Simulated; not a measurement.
# Ce2MnN3, PBE: a self-consistent calculation at fixed positions

Program: an electronic-structure code (development build), plane waves with its own PAW datasets. The cell matches entry 1005058 of the Crystallography Open Database, at 1.036 times its volume per atom.

## Input

Lengths are in Å, energies in eV and positions fractional. Keys for the starting density, mixing and convergence are left out.

```yaml
crystal:
  lattice:
    - [0.0, 3.485289, 0.0]
    - [3.794346, 0.0, 0.0]
    - [1.897173, 1.742644, -6.303824]
  atoms:
    - { symbol: Ce, position: [0.35332, 0.35332, 0.29336] }
    - { symbol: Ce, position: [0.64668, 0.64668, 0.70664] }
    - { symbol: Mn, position: [0.0, 0.0, 0.0] }
    - { symbol: "N", position: [0.0, 0.5, 0.0] }
    - { symbol: "N", position: [0.1638, 0.1638, 0.6724] }
    - { symbol: "N", position: [0.8362, 0.8362, 0.3276] }
kpoints:
  mp_grid: { grid: [5, 5, 3], shift: [0.5, 0.0, 0.5] }
magnetization:
  spin_polarized: false
scf:
  occupations: { method: fermi_dirac }
  lower_state_search: "off"
hamiltonian:
  pseudopotentials: { kind: paw }
  xc: pbe
basis:
  ecutwfc: 420
```

## Result

- Free energy: -18209.2812 eV per cell, -3034.8802 eV per atom (its zero depends on the PAW datasets)
- Energy extrapolated to zero smearing: -18209.1795 eV per cell
- Valence electrons: 54
- k-points at the start of the run: 38
- Spin: not polarised

Electrons near each atom are the smooth valence density's integral over a sphere (radii in Å: Ce 1.40, Mn 1.40, N 1.02). The spheres may overlap, only waves up to 11 Å⁻¹ are summed, and the values aren't ionic charges.

| Atom | Electrons |
|---|---|
| Ce 1 | 9.42 |
| Ce 2 | 9.42 |
| Mn 3 | 15.27 |
| N 4 | 4.94 |
| N 5 | 4.79 |
| N 6 | 4.79 |

Long-wave Fourier components of the smooth valence density, as its integral over the cell times exp(-iG·r), in electrons:

| h k l | d, Å | Re | Im |
|---|---|---|---|
| 0 0 1 | 6.304 | 8.82 | 0.00 |
| 0 1 0 | 3.633 | 4.39 | 0.00 |
| 0 1 1 | 3.633 | 4.39 | 0.00 |
| 1 0 1 | 3.359 | 11.9 | 0.00 |
| 1 0 0 | 3.359 | 11.9 | 0.00 |
| 0 0 2 | 3.152 | 1.82 | 0.00 |
| 0 1 2 | 2.816 | 7.76 | 0.00 |
| 0 1 -1 | 2.816 | 7.76 | 0.00 |
| 1 0 2 | 2.683 | 13.3 | 0.00 |
| 1 0 -1 | 2.683 | 13.3 | 0.00 |
| 1 1 1 | 2.567 | 18.9 | 0.00 |
| 1 -1 0 | 2.567 | 18.9 | 0.00 |
| 1 -1 1 | 2.377 | 1.98 | 0.00 |
| 1 -1 -1 | 2.377 | 1.98 | 0.00 |

This state isn't known to be the ground state.
